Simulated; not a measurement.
# Cs4Si2As4, a composed functional: a self-consistent calculation at fixed positions

Program: an electronic-structure code (development build), plane waves with its own PAW datasets. The cell is a known structure type with other elements put in, then strained and with its atoms displaced. It was generated, and needn't be a real material.

## Input

Lengths are in Å, energies in eV and positions fractional. Keys for the starting density, mixing and convergence are left out.

```yaml
crystal:
  lattice:
    - [-0.180561, 0.133214, 6.396366]
    - [7.174049, -3.802872, 2.912125]
    - [7.365819, 3.824093, -3.323808]
  atoms:
    - { symbol: Cs, position: [0.344059, 0.018456, 0.689575] }
    - { symbol: Cs, position: [0.655378, 0.992765, 0.304442] }
    - { symbol: Cs, position: [0.1586, 0.687594, 0.008427] }
    - { symbol: Cs, position: [0.830528, 0.306779, 0.986072] }
    - { symbol: Si, position: [0.259273, 0.496497, 0.513987] }
    - { symbol: Si, position: [0.748357, 0.503432, 0.504016] }
    - { symbol: As, position: [0.338756, 0.742344, 0.42436] }
    - { symbol: As, position: [0.65984, 0.263329, 0.56979] }
    - { symbol: As, position: [0.123285, 0.451386, 0.722945] }
    - { symbol: As, position: [0.83903, 0.571801, 0.253147] }
kpoints:
  mp_grid: { grid: [2, 2, 2], shift: [0, 0, 0] }
magnetization:
  spin_polarized: false
scf:
  occupations: { method: methfessel_paxton, width: 0.1947 }
hamiltonian:
  pseudopotentials: { kind: paw }
  xc:
    exchange: hjs_pbesol
    correlation: pbesol
    exx: { coeff: 0.202, omega: 0.276 }
basis:
  ecutwfc: 420
```

## Result

The hybrid ran on the mesh above. Its free energy and density were then corrected to a 4×3×3 mesh, by adding the change that a PBEsol run showed between the two meshes.

- Free energy: -42982.7560 eV per cell, -4298.2756 eV per atom (its zero depends on the PAW datasets)
- Valence electrons: 104
- k-points at the start of the run: 8
- Spin: not polarised

Electrons near each atom are the smooth valence density's integral over a sphere (radii in Å: Cs 1.40, Si 1.40, As 1.40). The spheres may overlap, only waves up to 11 Å⁻¹ are summed, and the values aren't ionic charges.

| Atom | Electrons |
|---|---|
| Cs 1 | 6.69 |
| Cs 2 | 6.69 |
| Cs 3 | 6.69 |
| Cs 4 | 6.69 |
| Si 5 | 3.56 |
| Si 6 | 3.71 |
| As 7 | 14.24 |
| As 8 | 14.23 |
| As 9 | 14.35 |
| As 10 | 14.10 |

Long-wave Fourier components of the smooth valence density, as its integral over the cell times exp(-iG·r), in electrons:

| h k l | d, Å | Re | Im |
|---|---|---|---|
| 0 1 1 | 7.261 | 24.9 | -0.36 |
| 0 0 1 | 6.854 | -24.7 | -0.19 |
| 0 1 0 | 6.828 | -24.9 | 1.35 |
| 1 0 -1 | 5.971 | 0.42 | -1.02 |
| 1 1 0 | 5.726 | 0.15 | -0.72 |
| 1 0 0 | 5.033 | 1.63 | 2.06 |
| 1 1 -1 | 4.831 | 0.42 | 0.55 |
| 1 -1 -1 | 4.219 | 19.1 | 2.71 |
| 0 1 2 | 4.115 | -13.3 | 1.50 |
| 1 0 -2 | 4.110 | -19.9 | 0.77 |
| 0 2 1 | 4.098 | -11.0 | 0.85 |
| 1 1 1 | 4.058 | -18.6 | -0.97 |
| 1 -1 -2 | 3.967 | 1.84 | 0.23 |
| 1 2 0 | 3.940 | 18.3 | -1.14 |

This state isn't known to be the ground state.
